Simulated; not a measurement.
# Ag2Be4, a composed functional: a self-consistent calculation at fixed positions

Program: an electronic-structure code (development build), plane waves with its own PAW datasets. The cell is strained, with displaced atoms. It was generated, and needn't be a real material.

## Input

Lengths are in Å, energies in eV and positions fractional. Keys for the starting density, mixing and convergence are left out.

```yaml
crystal:
  lattice:
    - [0.049185, 3.271517, 3.209093]
    - [3.143301, 0.120705, 3.137573]
    - [3.209605, 3.266302, 0.054401]
  atoms:
    - { symbol: Ag, position: [0.037414, 0.03483, 0.992172] }
    - { symbol: Ag, position: [0.18416, 0.275346, 0.290059] }
    - { symbol: Be, position: [0.604173, 0.573229, 0.685358] }
    - { symbol: Be, position: [0.129926, 0.638718, 0.690467] }
    - { symbol: Be, position: [0.58102, 0.660391, 0.228402] }
    - { symbol: Be, position: [0.544412, 0.102874, 0.674822] }
kpoints:
  mp_grid: { grid: [3, 3, 3], shift: [0, 0, 0] }
magnetization:
  spin_polarized: false
scf:
  occupations: { method: gaussian, width: 0.0103 }
hamiltonian:
  pseudopotentials: { kind: paw }
  xc: { preset: r2scan0, exx: 0.108 }
basis:
  ecutwfc: 500
```

## Result

The hybrid ran on the mesh above. Its free energy and density were then corrected to a 5×5×5 mesh, by adding the change that an r2SCAN run showed between the two meshes.

- Free energy: -15578.9511 eV per cell, -2596.4918 eV per atom (its zero depends on the PAW datasets)
- Valence electrons: 46
- k-points at the start of the run: 14
- Spin: not polarised

Electrons near each atom are the smooth valence density's integral over a sphere (radii in Å: Ag 1.40, Be 1.31). The spheres may overlap, only waves up to 11 Å⁻¹ are summed, and the values aren't ionic charges.

| Atom | Electrons |
|---|---|
| Ag 1 | 18.51 |
| Ag 2 | 18.48 |
| Be 3 | 2.27 |
| Be 4 | 2.29 |
| Be 5 | 2.22 |
| Be 6 | 2.38 |

Long-wave Fourier components of the smooth valence density, as its integral over the cell times exp(-iG·r), in electrons:

| h k l | d, Å | Re | Im |
|---|---|---|---|
| 1 1 1 | 3.743 | 11.6 | 8.23 |
| 1 0 0 | 3.668 | 17.8 | -15.9 |
| 0 0 1 | 3.660 | 9.69 | -11.5 |
| 0 1 0 | 3.559 | 10.4 | -15.7 |
| 1 0 1 | 3.205 | 0.55 | -4.69 |
| 0 1 1 | 3.150 | 1.24 | 2.82 |
| 1 1 0 | 3.144 | -0.88 | -9.12 |
| 2 1 1 | 2.291 | 16.9 | -1.77 |
| 1 1 2 | 2.289 | 18.9 | -5.84 |
| 1 0 -1 | 2.233 | 16.7 | 3.25 |
| 1 2 1 | 2.218 | 17.1 | -7.38 |
| 1 -1 0 | 2.207 | 17.4 | 4.98 |
| 0 1 -1 | 2.201 | 18.5 | -1.64 |
| 2 1 2 | 1.967 | 7.96 | -12.5 |

This state isn't known to be the ground state.
